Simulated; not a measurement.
# Ca2Au2Bi2, a composed functional: a self-consistent calculation at fixed positions

Program: an electronic-structure code (development build), plane waves with its own PAW datasets. The cell is strained, with displaced atoms. It was generated, and needn't be a real material.

## Input

Lengths are in Å, energies in eV and positions fractional. Keys for the starting density, mixing and convergence are left out.

```yaml
crystal:
  lattice:
    - [-6.715758, 3.313074, 3.373363]
    - [3.356894, 0.016068, 3.355326]
    - [3.376999, 3.355352, -0.004037]
  atoms:
    - { symbol: Ca, position: [0.997115, 0.983861, 0.030825] }
    - { symbol: Ca, position: [0.493746, 0.49352, 0.546437] }
    - { symbol: Au, position: [0.118281, 0.392798, 0.370166] }
    - { symbol: Au, position: [0.618222, 0.870273, 0.879392] }
    - { symbol: Bi, position: [0.243721, 0.800029, 0.72108] }
    - { symbol: Bi, position: [0.72677, 0.262433, 0.224633] }
kpoints:
  mp_grid: { grid: [3, 5, 5], shift: [0.0, 0.0, 0.0] }
magnetization:
  spin_polarized: false
scf:
  occupations: { method: fermi_dirac }
  lower_state_search: "off"
hamiltonian:
  pseudopotentials: { kind: paw }
  xc:
    exchange: { pbe: { weight: 1.0, kappa: 1.104, mu: 0.2509 } }
    correlation: pbesol
basis:
  ecutwfc: 420
```

## Result

- Free energy: -55069.6933 eV per cell, -9178.2822 eV per atom (its zero depends on the PAW datasets)
- Energy extrapolated to zero smearing: -55069.6804 eV per cell
- Valence electrons: 88
- k-points at the start of the run: 38
- Spin: not polarised

Electrons near each atom are the smooth valence density's integral over a sphere (radii in Å: Ca 1.40, Au 1.40, Bi 1.40). The spheres may overlap, only waves up to 11 Å⁻¹ are summed, and the values aren't ionic charges.

| Atom | Electrons |
|---|---|
| Ca 1 | 8.58 |
| Ca 2 | 8.62 |
| Au 3 | 18.01 |
| Au 4 | 18.04 |
| Bi 5 | 13.01 |
| Bi 6 | 13.00 |

Long-wave Fourier components of the smooth valence density, as the integral over the cell of the density times exp(-iG·r), in electrons:

| h k l | d, Å | Re | Im |
|---|---|---|---|
| 1 0 0 | 7.735 | -1.42 | -0.33 |
| 1 -1 -1 | 4.059 | 0.07 | -2.16 |
| 0 1 0 | 4.043 | 0.94 | 1.45 |
| 0 0 1 | 4.043 | 0.52 | 0.03 |
| 1 0 -1 | 3.888 | -8.01 | 33.5 |
| 0 1 1 | 3.882 | -5.48 | 26.4 |
| 2 0 0 | 3.868 | -3.60 | -31.0 |
| 1 -1 0 | 3.857 | -7.96 | 21.8 |
| 2 -1 -1 | 3.362 | 3.79 | 3.32 |
| 1 1 0 | 3.361 | 3.99 | -0.60 |
| 1 0 1 | 3.341 | 3.40 | 0.85 |
| 2 0 -1 | 3.092 | 2.69 | -1.21 |
| 1 1 1 | 3.079 | 3.43 | 0.25 |
| 2 -1 0 | 3.061 | -1.54 | 0.38 |

This state isn't known to be the ground state.
